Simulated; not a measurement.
# Au7Sn2Cs4, a composed functional: a self-consistent calculation at fixed positions

Program: an electronic-structure code (development build), plane waves with its own PAW datasets. The cell is strained, with displaced atoms. It was generated, and needn't be a real material.

## Input

Lengths are in Å, energies in eV and positions fractional. Keys for the starting density, mixing and convergence are left out.

```yaml
crystal:
  lattice:
    - [6.820052, -0.002705, 0.014348]
    - [-3.412369, 5.89755, -0.006626]
    - [-3.390378, 1.967649, 9.701403]
  atoms:
    - { symbol: Au, position: [0.776199, 0.232399, 0.785343] }
    - { symbol: Au, position: [0.75173, 0.761682, 0.783912] }
    - { symbol: Au, position: [0.216175, 0.183595, 0.7753] }
    - { symbol: Au, position: [0.244608, 0.784201, 0.231609] }
    - { symbol: Au, position: [0.793793, 0.774275, 0.236602] }
    - { symbol: Au, position: [0.184047, 0.180983, 0.209247] }
    - { symbol: Au, position: [0.967993, 0.019481, 0.971735] }
    - { symbol: Sn, position: [0.453479, 0.508777, 0.375692] }
    - { symbol: Sn, position: [0.503284, 0.392248, 0.662807] }
    - { symbol: Cs, position: [0.15008, 0.827826, 0.546181] }
    - { symbol: Cs, position: [0.815175, 0.165105, 0.449886] }
    - { symbol: Cs, position: [0.349891, 0.706561, 0.955941] }
    - { symbol: Cs, position: [0.707863, 0.321388, 0.064574] }
kpoints:
  mp_grid: { grid: [3, 3, 2], shift: [0.0, 0.0, 0.5] }
magnetization:
  spin_polarized: false
scf:
  occupations: { method: fermi_dirac }
  lower_state_search: "off"
hamiltonian:
  pseudopotentials: { kind: paw }
  xc: { exchange: { pbe: 0.29, rpw86: 0.71 }, correlation: pbe }
basis:
  ecutwfc: 420
```

## Result

- Free energy: -127400.7000 eV per cell, -9800.0538 eV per atom (its zero depends on the PAW datasets)
- Energy extrapolated to zero smearing: -127400.6568 eV per cell
- Valence electrons: 197
- k-points at the start of the run: 9
- Spin: not polarised

Electrons near each atom are the smooth valence density's integral over a sphere (radii in Å: Au 1.40, Sn 1.40, Cs 1.40). The spheres may overlap, only waves up to 11 Å⁻¹ are summed, and the values aren't ionic charges.

| Atom | Electrons |
|---|---|
| Au 1 | 18.04 |
| Au 2 | 17.86 |
| Au 3 | 18.13 |
| Au 4 | 17.79 |
| Au 5 | 17.85 |
| Au 6 | 17.85 |
| Au 7 | 17.99 |
| Sn 8 | 12.35 |
| Sn 9 | 12.89 |
| Cs 10 | 6.69 |
| Cs 11 | 6.69 |
| Cs 12 | 6.69 |
| Cs 13 | 6.70 |

Long-wave Fourier components of the smooth valence density, as its integral over the cell times exp(-iG·r), in electrons:

| h k l | d, Å | Re | Im |
|---|---|---|---|
| 0 0 1 | 9.708 | 20.3 | 3.68 |
| 1 0 0 | 5.788 | 12.0 | 2.77 |
| 1 -1 -1 | 5.784 | 6.84 | 3.79 |
| 0 1 0 | 5.779 | 19.8 | -5.75 |
| 1 -1 0 | 5.480 | 53.7 | -2.27 |
| 0 1 1 | 5.466 | 55.2 | -0.59 |
| 1 0 -1 | 5.463 | 49.3 | 10.1 |
| 0 0 2 | 4.854 | -60.2 | 9.97 |
| 1 0 1 | 4.593 | -4.59 | 1.09 |
| 0 1 -1 | 4.582 | -8.45 | -1.79 |
| 1 -1 -2 | 4.579 | -4.99 | 6.03 |
| 1 -1 1 | 4.154 | 6.65 | 10.1 |
| 0 1 2 | 4.144 | -3.09 | 0.20 |
| 1 0 -2 | 4.138 | 16.4 | 0.38 |

This state isn't known to be the ground state.
